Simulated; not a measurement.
# B6Th, r2SCAN: a self-consistent calculation at fixed positions

Program: an electronic-structure code (development build), plane waves with its own PAW datasets. The cell is disordered. It was generated, and needn't be a real material.

## Input

Lengths are in Å, energies in eV and positions fractional. Keys for the starting density, mixing and convergence are left out.

```yaml
crystal:
  lattice:
    - [3.80389, -0.437847, 0.323191]
    - [-0.392353, 3.72553, 0.213419]
    - [0.74971, -0.747822, 4.919278]
  atoms:
    - { symbol: B, position: [0.384213, 0.349603, 0.124421] }
    - { symbol: B, position: [0.760883, 0.973783, 0.387848] }
    - { symbol: B, position: [0.246907, 0.761729, 0.118161] }
    - { symbol: B, position: [0.755987, 0.442083, 0.549173] }
    - { symbol: B, position: [0.317882, 0.070759, 0.402634] }
    - { symbol: B, position: [0.394582, 0.696728, 0.623728] }
    - { symbol: Th, position: [0.891862, 0.038876, 0.869242] }
kpoints:
  mp_grid: { grid: [5, 5, 4], shift: [0.5, 0.0, 0.0] }
magnetization:
  spin_polarized: false
scf:
  occupations: { method: gaussian, width: 0.0386 }
  lower_state_search: "off"
hamiltonian:
  pseudopotentials: { kind: paw }
  xc: r2scan
basis:
  ecutwfc: 500
```

## Result

- Free energy: -14176.9075 eV per cell, -2025.2725 eV per atom (its zero depends on the PAW datasets)
- Energy extrapolated to zero smearing: -14176.9063 eV per cell
- Valence electrons: 30
- k-points at the start of the run: 51
- Spin: not polarised

Electrons near each atom are the smooth valence density's integral over a sphere (radii in Å: B 1.15, Th 1.40). The spheres may overlap, only waves up to 11 Å⁻¹ are summed, and the values aren't ionic charges.

| Atom | Electrons |
|---|---|
| B 1 | 3.01 |
| B 2 | 3.13 |
| B 3 | 3.04 |
| B 4 | 2.83 |
| B 5 | 3.23 |
| B 6 | 2.99 |
| Th 7 | 9.05 |

Long-wave Fourier components of the smooth valence density, as its integral over the cell times exp(-iG·r), in electrons:

| h k l | d, Å | Re | Im |
|---|---|---|---|
| 0 0 1 | 4.868 | 1.29 | 2.10 |
| 0 1 0 | 3.661 | 5.60 | -0.43 |
| 1 0 0 | 3.654 | 1.06 | 1.32 |
| 1 0 1 | 3.312 | -0.68 | 2.26 |
| 0 1 -1 | 3.011 | 1.65 | -1.49 |
| 1 -1 0 | 2.878 | 1.49 | 2.48 |
| 0 1 1 | 2.847 | 1.09 | 0.35 |
| 1 -1 1 | 2.768 | -0.73 | 2.55 |
| 1 0 -1 | 2.645 | 4.08 | -2.56 |
| 0 0 2 | 2.434 | 1.07 | 0.59 |
| 1 1 0 | 2.369 | 2.97 | 0.76 |
| 1 0 2 | 2.283 | -2.64 | 2.48 |
| 1 -1 -1 | 2.262 | 2.36 | 0.53 |
| 1 1 1 | 2.230 | 2.10 | 3.31 |

This state isn't known to be the ground state.
